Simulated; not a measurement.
# C2N2Br2H10, PBE: a self-consistent calculation at fixed positions

Program: an electronic-structure code (development build), plane waves with its own PAW datasets. The cell is strained, with displaced atoms. It was generated, and needn't be a real material.

## Input

Lengths are in Å, energies in eV and positions fractional. Keys for the starting density, mixing and convergence are left out.

```yaml
crystal:
  lattice:
    - [-0.028538, 4.811556, 0.064425]
    - [7.572062, -2.451176, -0.07022]
    - [0.967223, -0.069566, -4.74532]
  atoms:
    - { symbol: C, position: [0.460934, 0.936795, 0.649874] }
    - { symbol: C, position: [0.548079, 0.066725, 0.362744] }
    - { symbol: "N", position: [0.379197, 0.753857, 0.644964] }
    - { symbol: "N", position: [0.6241, 0.258295, 0.364674] }
    - { symbol: Br, position: [0.145486, 0.305366, 0.820766] }
    - { symbol: Br, position: [0.827682, 0.694532, 0.167059] }
    - { symbol: H, position: [0.640952, 0.958787, 0.767157] }
    - { symbol: H, position: [0.693631, 0.040928, 0.243941] }
    - { symbol: H, position: [0.352517, 0.03797, 0.250989] }
    - { symbol: H, position: [0.321154, 0.963248, 0.776566] }
    - { symbol: H, position: [0.345245, 0.668636, 0.844596] }
    - { symbol: H, position: [0.669294, 0.325752, 0.166483] }
    - { symbol: H, position: [0.526322, 0.707353, 0.534194] }
    - { symbol: H, position: [0.806867, 0.282258, 0.467005] }
    - { symbol: H, position: [0.472533, 0.286309, 0.479298] }
    - { symbol: H, position: [0.191078, 0.721558, 0.535399] }
kpoints:
  mp_grid: { grid: [4, 3, 4], shift: [0.0, 0.0, 0.5] }
magnetization:
  spin_polarized: false
scf:
  occupations: { method: fermi_dirac, width: 0.0187 }
  lower_state_search: "off"
hamiltonian:
  pseudopotentials: { kind: paw }
  xc: pbe
basis:
  ecutwfc: 420
```

## Result

- Free energy: -6999.6141 eV per cell, -437.4759 eV per atom (its zero depends on the PAW datasets)
- Energy extrapolated to zero smearing: -6999.6141 eV per cell
- Valence electrons: 42
- k-points at the start of the run: 24
- Spin: not polarised

Electrons near each atom are the smooth valence density's integral over a sphere (radii in Å: C 1.06, N 1.02, Br 1.40, H 0.66). The spheres may overlap, only waves up to 11 Å⁻¹ are summed, and the values aren't ionic charges.

| Atom | Electrons |
|---|---|
| C 1 | 5.07 |
| C 2 | 4.89 |
| N 3 | 5.71 |
| N 4 | 5.76 |
| Br 5 | 6.10 |
| Br 6 | 6.09 |
| H 7 | 1.00 |
| H 8 | 0.98 |
| H 9 | 0.93 |
| H 10 | 0.97 |
| H 11 | 0.88 |
| H 12 | 0.98 |
| H 13 | 0.82 |
| H 14 | 1.03 |
| H 15 | 0.91 |
| H 16 | 0.94 |

Long-wave Fourier components of the smooth valence density, as its integral over the cell times exp(-iG·r), in electrons:

| h k l | d, Å | Re | Im |
|---|---|---|---|
| 0 1 0 | 7.398 | 4.23 | -0.09 |
| 0 0 1 | 4.739 | -6.48 | 0.54 |
| 1 -1 0 | 4.583 | -9.15 | 0.49 |
| 1 0 0 | 4.566 | -9.97 | 0.73 |
| 0 1 1 | 4.422 | -7.06 | 1.03 |
| 0 2 0 | 3.699 | -10.3 | 0.45 |
| 0 1 -1 | 3.665 | -0.69 | 0.32 |
| 1 -2 0 | 3.454 | -5.24 | -0.30 |
| 1 -1 -1 | 3.451 | 19.9 | 0.90 |
| 1 1 0 | 3.433 | -5.02 | -0.74 |
| 1 0 1 | 3.352 | 19.9 | 0.10 |
| 0 2 1 | 3.257 | -4.91 | -0.38 |
| 1 0 -1 | 3.228 | -2.80 | -0.06 |
| 1 -1 1 | 3.157 | -1.93 | -0.36 |

This state isn't known to be the ground state.
